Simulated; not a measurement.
# Cr2O2As2, PBE0: a self-consistent calculation at fixed positions

Program: an electronic-structure code (development build), plane waves with its own PAW datasets. The cell is a known structure type with other elements put in, then strained and with its atoms displaced. It was generated, and needn't be a real material.

## Input

Lengths are in Å, energies in eV and positions fractional. Keys for the starting density, mixing and convergence are left out.

```yaml
crystal:
  lattice:
    - [3.594964, 0.006206, -0.003461]
    - [0.005193, 3.025759, 0.009089]
    - [-0.00749, 0.023509, 7.775162]
  atoms:
    - { symbol: Cr, position: [0.257702, 0.266735, 0.099642], spin: 3.0 }
    - { symbol: Cr, position: [0.757205, 0.780834, 0.893397], spin: -3.0 }
    - { symbol: O, position: [0.270193, 0.736719, 0.958843] }
    - { symbol: O, position: [0.767842, 0.235134, 0.031781] }
    - { symbol: As, position: [0.229546, 0.762617, 0.310036] }
    - { symbol: As, position: [0.746404, 0.245097, 0.69577] }
kpoints:
  mp_grid: { grid: [5, 6, 3], shift: [0, 0, 0] }
magnetization:
  spin_polarized: true
scf:
  occupations: { method: fermi_dirac }
hamiltonian:
  pseudopotentials: { kind: paw }
  xc: pbe0
basis:
  ecutwfc: 420
```

## Result

- Free energy: -17598.3940 eV per cell, -2933.0657 eV per atom (its zero depends on the PAW datasets)
- Energy extrapolated to zero smearing: -17598.3882 eV per cell
- Valence electrons: 70
- k-points at the start of the run: 46
- Spin: collinear
- Total spin moment of the cell: about -0.1 μB

Electrons near each atom are the smooth valence density's integral over a sphere (radii in Å: Cr 1.40, O 0.95, As 1.40). The spheres may overlap, only waves up to 11 Å⁻¹ are summed, and the values aren't ionic charges. The spin moments are the program's own, from other spheres that don't overlap.

| Atom | Electrons | Spin moment, μB |
|---|---|---|
| Cr 1 | 15.16 | 1.92 |
| Cr 2 | 15.47 | -1.87 |
| O 3 | 5.98 | -0.01 |
| O 4 | 6.00 | -0.04 |
| As 5 | 14.16 | -0.20 |
| As 6 | 14.33 | 0.12 |

Long-wave Fourier components of the smooth valence density, as its integral over the cell times exp(-iG·r), in electrons:

| h k l | d, Å | Re | Im |
|---|---|---|---|
| 0 0 1 | 7.775 | 22.0 | 0.96 |
| 0 0 2 | 3.888 | -2.64 | 1.44 |
| 1 0 0 | 3.595 | 1.08 | 0.11 |
| 1 0 -1 | 3.265 | 29.1 | 1.36 |
| 1 0 1 | 3.261 | -30.1 | -1.03 |
| 0 1 0 | 3.026 | 2.01 | -0.13 |
| 0 1 1 | 2.825 | 5.51 | 0.38 |
| 0 1 -1 | 2.814 | -4.92 | -1.79 |
| 1 0 -2 | 2.642 | 0.20 | -2.28 |
| 1 0 2 | 2.637 | -1.72 | 0.26 |
| 0 0 3 | 2.592 | 15.6 | -0.77 |
| 0 1 2 | 2.395 | -29.8 | 1.87 |
| 0 1 -2 | 2.381 | 28.5 | -2.73 |
| 1 1 0 | 2.319 | 8.74 | 3.66 |

This state isn't known to be the ground state. A hybrid can settle in a wrong state on a partly filled d or f shell, so these values are doubtful.
